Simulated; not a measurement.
# Th2Cl8, PBE: a self-consistent calculation at fixed positions

Program: an electronic-structure code (development build), plane waves with its own PAW datasets. The cell is strained, with displaced atoms. It was generated, and needn't be a real material.

## Input

Lengths are in Å, energies in eV and positions fractional. Keys for the starting density, mixing and convergence are left out.

```yaml
crystal:
  lattice:
    - [-4.135137, 4.181196, 3.633751]
    - [4.160097, -4.162702, 3.641088]
    - [4.16982, 4.197385, -3.612766]
  atoms:
    - { symbol: Th, position: [0.145656, 0.900001, 0.269506] }
    - { symbol: Th, position: [0.887971, 0.135717, 0.767778] }
    - { symbol: Cl, position: [0.375094, 0.788097, 0.580898] }
    - { symbol: Cl, position: [0.802695, 0.758806, 0.456459] }
    - { symbol: Cl, position: [0.754377, 0.790988, 0.922882] }
    - { symbol: Cl, position: [0.784314, 0.381644, 0.058126] }
    - { symbol: Cl, position: [0.653545, 0.187001, 0.446313] }
    - { symbol: Cl, position: [0.228357, 0.658621, 0.958568] }
    - { symbol: Cl, position: [0.227751, 0.184049, 0.055715] }
    - { symbol: Cl, position: [0.179368, 0.268676, 0.540671] }
kpoints:
  mp_grid: { grid: [3, 4, 3], shift: [0.0, 0.0, 0.5] }
magnetization:
  spin_polarized: false
scf:
  occupations: { method: fermi_dirac }
  lower_state_search: "off"
hamiltonian:
  pseudopotentials: { kind: paw }
  xc: pbe
basis:
  ecutwfc: 420
```

## Result

- Free energy: -35123.5894 eV per cell, -3512.3589 eV per atom (its zero depends on the PAW datasets)
- Energy extrapolated to zero smearing: -35123.5894 eV per cell
- Valence electrons: 80
- k-points at the start of the run: 19
- Spin: not polarised

Electrons near each atom are the smooth valence density's integral over a sphere (radii in Å: Th 1.40, Cl 1.28). The spheres may overlap, only waves up to 11 Å⁻¹ are summed, and the values aren't ionic charges.

| Atom | Electrons |
|---|---|
| Th 1 | 8.53 |
| Th 2 | 8.66 |
| Cl 3 | 6.25 |
| Cl 4 | 6.31 |
| Cl 5 | 6.31 |
| Cl 6 | 6.27 |
| Cl 7 | 6.32 |
| Cl 8 | 6.27 |
| Cl 9 | 6.41 |
| Cl 10 | 6.32 |

Long-wave Fourier components of the smooth valence density, as its integral over the cell times exp(-iG·r), in electrons:

| h k l | d, Å | Re | Im |
|---|---|---|---|
| 0 0 1 | 5.932 | -0.22 | 1.02 |
| 1 -1 0 | 5.883 | 1.40 | 2.28 |
| 1 0 0 | 5.507 | 11.0 | -0.19 |
| 0 1 0 | 5.498 | 11.5 | 0.30 |
| 0 1 -1 | 5.479 | -8.89 | 0.76 |
| 1 0 -1 | 5.461 | 11.7 | -0.28 |
| 1 -1 1 | 4.189 | -17.3 | -1.80 |
| 1 -1 -1 | 4.165 | 17.6 | -2.09 |
| 1 1 -1 | 3.637 | 2.10 | -2.13 |
| 1 0 1 | 3.347 | 0.74 | -0.48 |
| 0 1 1 | 3.339 | -4.49 | -0.37 |
| 0 1 -2 | 3.326 | -0.03 | -2.58 |
| 2 -1 0 | 3.321 | 7.43 | 0.09 |
| 1 -2 1 | 3.317 | 3.99 | 2.22 |

This state isn't known to be the ground state.
